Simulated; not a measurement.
# TbCl4F2, LC-ωPBE: a self-consistent calculation at fixed positions

Program: an electronic-structure code (development build), plane waves with its own PAW datasets. The system is an isolated atom, molecule or cluster in a periodic box.

## Input

Lengths are in Å, energies in eV and positions fractional. Keys for the starting density, mixing and convergence are left out.

```yaml
crystal:
  lattice:
    - [15.259524, 0.0, 0.0]
    - [0.0, 15.259524, 0.0]
    - [0.0, 0.0, 15.259524]
  atoms:
    - { symbol: Tb, position: [0.5, 0.5, 0.5], spin: 6 }
    - { symbol: Cl, position: [0.701412297, 0.5, 0.5] }
    - { symbol: Cl, position: [0.5, 0.701412297, 0.5] }
    - { symbol: Cl, position: [0.298587703, 0.5, 0.5] }
    - { symbol: Cl, position: [0.5, 0.298587703, 0.5] }
    - { symbol: F, position: [0.5, 0.5, 0.670751835] }
    - { symbol: F, position: [0.5, 0.5, 0.329248165] }
kpoints:
  mp_grid: { grid: [1, 1, 1], shift: [0, 0, 0] }
magnetization:
  spin_polarized: true
scf:
  occupations: { method: fermi_dirac }
hamiltonian:
  pseudopotentials: { kind: paw }
  xc: lc_wpbe
basis:
  ecutwfc: 420
```

## Result

- Free energy: -15878.3015 eV per cell, -2268.3288 eV per atom (its zero depends on the PAW datasets)
- Energy extrapolated to zero smearing: -15878.3015 eV per cell
- Valence electrons: 61
- k-points at the start of the run: 1
- Spin: collinear
- Total spin moment of the cell: about 9.0 μB

Electrons near each atom are the smooth valence density's integral over a sphere (radii in Å: Tb 1.40, Cl 1.28, F 0.96). The spheres may overlap, only waves up to 11 Å⁻¹ are summed, and the values aren't ionic charges. The spin moments are the program's own, from other spheres that don't overlap.

| Atom | Electrons | Spin moment, μB |
|---|---|---|
| Tb 1 | 16.15 | 5.92 |
| Cl 2 | 5.83 | 0.86 |
| Cl 3 | 6.00 | 0.47 |
| Cl 4 | 5.83 | 0.86 |
| Cl 5 | 6.00 | 0.47 |
| F 6 | 6.61 | 0.04 |
| F 7 | 6.61 | 0.04 |

Long-wave Fourier components of the smooth valence density, as its integral over the cell times exp(-iG·r), in electrons:

| h k l | d, Å | Re | Im |
|---|---|---|---|
| 0 0 1 | 15.259 | -51.9 | 0.00 |
| 0 1 0 | 15.259 | -49.9 | 0.00 |
| 1 0 0 | 15.259 | -50.3 | 0.00 |
| 0 1 1 | 10.790 | 41.1 | 0.00 |
| 0 1 -1 | 10.790 | 41.1 | 0.00 |
| 1 0 1 | 10.790 | 41.6 | 0.00 |
| 1 0 -1 | 10.790 | 41.6 | 0.00 |
| 1 1 0 | 10.790 | 39.8 | 0.00 |
| 1 -1 0 | 10.790 | 39.8 | 0.00 |
| 1 1 1 | 8.810 | -31.4 | 0.00 |
| 1 1 -1 | 8.810 | -31.4 | 0.00 |
| 1 -1 1 | 8.810 | -31.4 | 0.00 |
| 1 -1 -1 | 8.810 | -31.4 | 0.00 |
| 0 0 2 | 7.630 | 33.7 | 0.00 |

A later search on this cell and these settings reached a state 52 meV per atom lower, so the state above isn't the ground state.
